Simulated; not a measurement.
# Si4Br8H4, a composed functional: a self-consistent calculation at fixed positions

Program: an electronic-structure code (development build), plane waves with its own PAW datasets. The cell is a known structure type with other elements put in, then strained and with its atoms displaced. It was generated, and needn't be a real material.

## Input

Lengths are in Å, energies in eV and positions fractional. Keys for the starting density, mixing and convergence are left out.

```yaml
crystal:
  lattice:
    - [6.533264, -0.056969, 0.076158]
    - [3.321429, -6.304897, 0.080301]
    - [0.518461, 0.064339, -10.236327]
  atoms:
    - { symbol: Si, position: [0.363051, 0.721358, 0.420719] }
    - { symbol: Si, position: [0.936569, 0.752172, 0.066695] }
    - { symbol: Si, position: [0.700879, 0.255242, 0.586048] }
    - { symbol: Si, position: [0.083076, 0.267263, 0.913126] }
    - { symbol: Br, position: [0.94078, 0.783313, 0.408809] }
    - { symbol: Br, position: [0.244375, 0.787326, 0.082089] }
    - { symbol: Br, position: [0.040709, 0.207608, 0.58962] }
    - { symbol: Br, position: [0.747529, 0.198962, 0.923428] }
    - { symbol: Br, position: [0.450817, 0.628182, 0.645932] }
    - { symbol: Br, position: [0.921622, 0.630134, 0.862995] }
    - { symbol: Br, position: [0.571188, 0.35733, 0.356923] }
    - { symbol: Br, position: [0.066679, 0.346614, 0.129168] }
    - { symbol: H, position: [0.413301, 0.885603, 0.368708] }
    - { symbol: H, position: [0.692339, 0.891751, 0.120915] }
    - { symbol: H, position: [0.584554, 0.09914, 0.64603] }
    - { symbol: H, position: [0.288678, 0.106056, 0.853866] }
kpoints:
  mp_grid: { grid: [3, 3, 2], shift: [0.0, 0.0, 0.0] }
magnetization:
  spin_polarized: false
scf:
  occupations: { method: fermi_dirac }
  lower_state_search: "off"
hamiltonian:
  pseudopotentials: { kind: paw }
  xc: { exchange: { b88: 0.33, rpbe: 0.67 }, correlation: lyp }
basis:
  ecutwfc: 420
```

## Result

- Free energy: -24949.6171 eV per cell, -1559.3511 eV per atom (its zero depends on the PAW datasets)
- Energy extrapolated to zero smearing: -24949.4780 eV per cell
- Valence electrons: 76
- k-points at the start of the run: 10
- Spin: not polarised

Electrons near each atom are the smooth valence density's integral over a sphere (radii in Å: Si 1.40, Br 1.40, H 0.66). The spheres may overlap, only waves up to 11 Å⁻¹ are summed, and the values aren't ionic charges.

| Atom | Electrons |
|---|---|
| Si 1 | 3.39 |
| Si 2 | 3.65 |
| Si 3 | 3.52 |
| Si 4 | 3.63 |
| Br 5 | 6.03 |
| Br 6 | 6.19 |
| Br 7 | 6.24 |
| Br 8 | 6.06 |
| Br 9 | 6.15 |
| Br 10 | 6.22 |
| Br 11 | 6.13 |
| Br 12 | 6.15 |
| H 13 | 0.74 |
| H 14 | 0.69 |
| H 15 | 0.61 |
| H 16 | 0.76 |

Long-wave Fourier components of the smooth valence density, as its integral over the cell times exp(-iG·r), in electrons:

| h k l | d, Å | Re | Im |
|---|---|---|---|
| 0 0 1 | 10.241 | 1.28 | 0.66 |
| 0 1 0 | 6.275 | -6.75 | -0.55 |
| 1 1 0 | 5.835 | 9.88 | -0.89 |
| 1 0 0 | 5.749 | 10.4 | 1.98 |
| 0 1 -1 | 5.383 | -4.01 | 0.09 |
| 0 1 1 | 5.319 | 5.15 | -0.61 |
| 1 1 1 | 5.134 | -3.52 | 0.36 |
| 0 0 2 | 5.120 | 11.2 | 0.15 |
| 1 0 1 | 5.102 | 6.11 | -0.93 |
| 1 1 -1 | 5.008 | -13.8 | 1.35 |
| 1 0 -1 | 4.929 | 13.9 | -1.16 |
| 0 1 -2 | 3.993 | 4.38 | 0.72 |
| 0 1 2 | 3.942 | 2.04 | -0.28 |
| 1 1 2 | 3.905 | -6.33 | -1.02 |

This state isn't known to be the ground state.
